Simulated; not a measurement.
# Cd4Te6, a composed functional: a self-consistent calculation at fixed positions

Program: an electronic-structure code (development build), plane waves with its own PAW datasets. The cell is a known structure type with other elements put in, then strained and with its atoms displaced. It was generated, and needn't be a real material.

## Input

Lengths are in Å, energies in eV and positions fractional. Keys for the starting density, mixing and convergence are left out.

```yaml
crystal:
  lattice:
    - [0.042482, 6.386678, -0.036282]
    - [3.239583, -3.203921, 5.732099]
    - [5.339938, 0.067034, -5.706278]
  atoms:
    - { symbol: Cd, position: [0.407354, 0.184584, 0.16881] }
    - { symbol: Cd, position: [0.709125, 0.187688, 0.655912] }
    - { symbol: Cd, position: [0.83294, 0.010541, 0.01597] }
    - { symbol: Cd, position: [0.11776, 0.951522, 0.464742] }
    - { symbol: Te, position: [0.08098, 0.376309, 0.431244] }
    - { symbol: Te, position: [0.325215, 0.444544, 0.980421] }
    - { symbol: Te, position: [0.52379, 0.785779, 0.30109] }
    - { symbol: Te, position: [0.275792, 0.81078, 0.843678] }
    - { symbol: Te, position: [0.93442, 0.570783, 0.097363] }
    - { symbol: Te, position: [0.629337, 0.548204, 0.583894] }
kpoints:
  mp_grid: { grid: [2, 2, 1], shift: [0, 0, 0] }
magnetization:
  spin_polarized: false
scf:
  occupations: { method: fermi_dirac }
hamiltonian:
  pseudopotentials: { kind: paw }
  xc:
    exchange: pbe
    correlation: pbe
    exx: { coeff: 0.134, omega: 0.257 }
basis:
  ecutwfc: 420
```

## Result

The hybrid ran on the mesh above. Its free energy and density were then corrected to a 3×3×3 mesh, by adding the change that a PBE run showed between the two meshes.

- Free energy: -74917.0274 eV per cell, -7491.7027 eV per atom (its zero depends on the PAW datasets)
- Valence electrons: 176
- k-points at the start of the run: 4
- Spin: not polarised

Electrons near each atom are the smooth valence density's integral over a sphere (radii in Å: Cd 1.40, Te 1.40). The spheres may overlap, only waves up to 11 Å⁻¹ are summed, and the values aren't ionic charges.

| Atom | Electrons |
|---|---|
| Cd 1 | 18.58 |
| Cd 2 | 18.54 |
| Cd 3 | 18.51 |
| Cd 4 | 18.50 |
| Te 5 | 13.91 |
| Te 6 | 13.98 |
| Te 7 | 13.98 |
| Te 8 | 13.92 |
| Te 9 | 13.94 |
| Te 10 | 13.91 |

Long-wave Fourier components of the smooth valence density, as its integral over the cell times exp(-iG·r), in electrons:

| h k l | d, Å | Re | Im |
|---|---|---|---|
| 0 0 1 | 7.465 | 3.06 | -13.7 |
| 0 1 0 | 6.285 | 8.69 | -6.82 |
| 0 1 -1 | 5.711 | -0.40 | 4.68 |
| 1 0 0 | 5.698 | -4.20 | -3.85 |
| 1 -1 0 | 5.689 | -3.02 | 1.39 |
| 1 -1 1 | 4.889 | -2.80 | -6.01 |
| 1 0 -1 | 4.813 | 9.16 | -3.77 |
| 1 0 1 | 4.290 | -17.0 | -5.46 |
| 0 1 1 | 4.231 | 0.42 | 0.77 |
| 1 -1 -1 | 4.231 | 1.70 | 23.8 |
| 0 0 2 | 3.733 | 28.9 | -15.6 |
| 0 1 -2 | 3.729 | 24.2 | -10.2 |
| 1 -2 1 | 3.536 | 16.1 | 7.32 |
| 1 1 -1 | 3.511 | -10.7 | -2.13 |

This state isn't known to be the ground state.
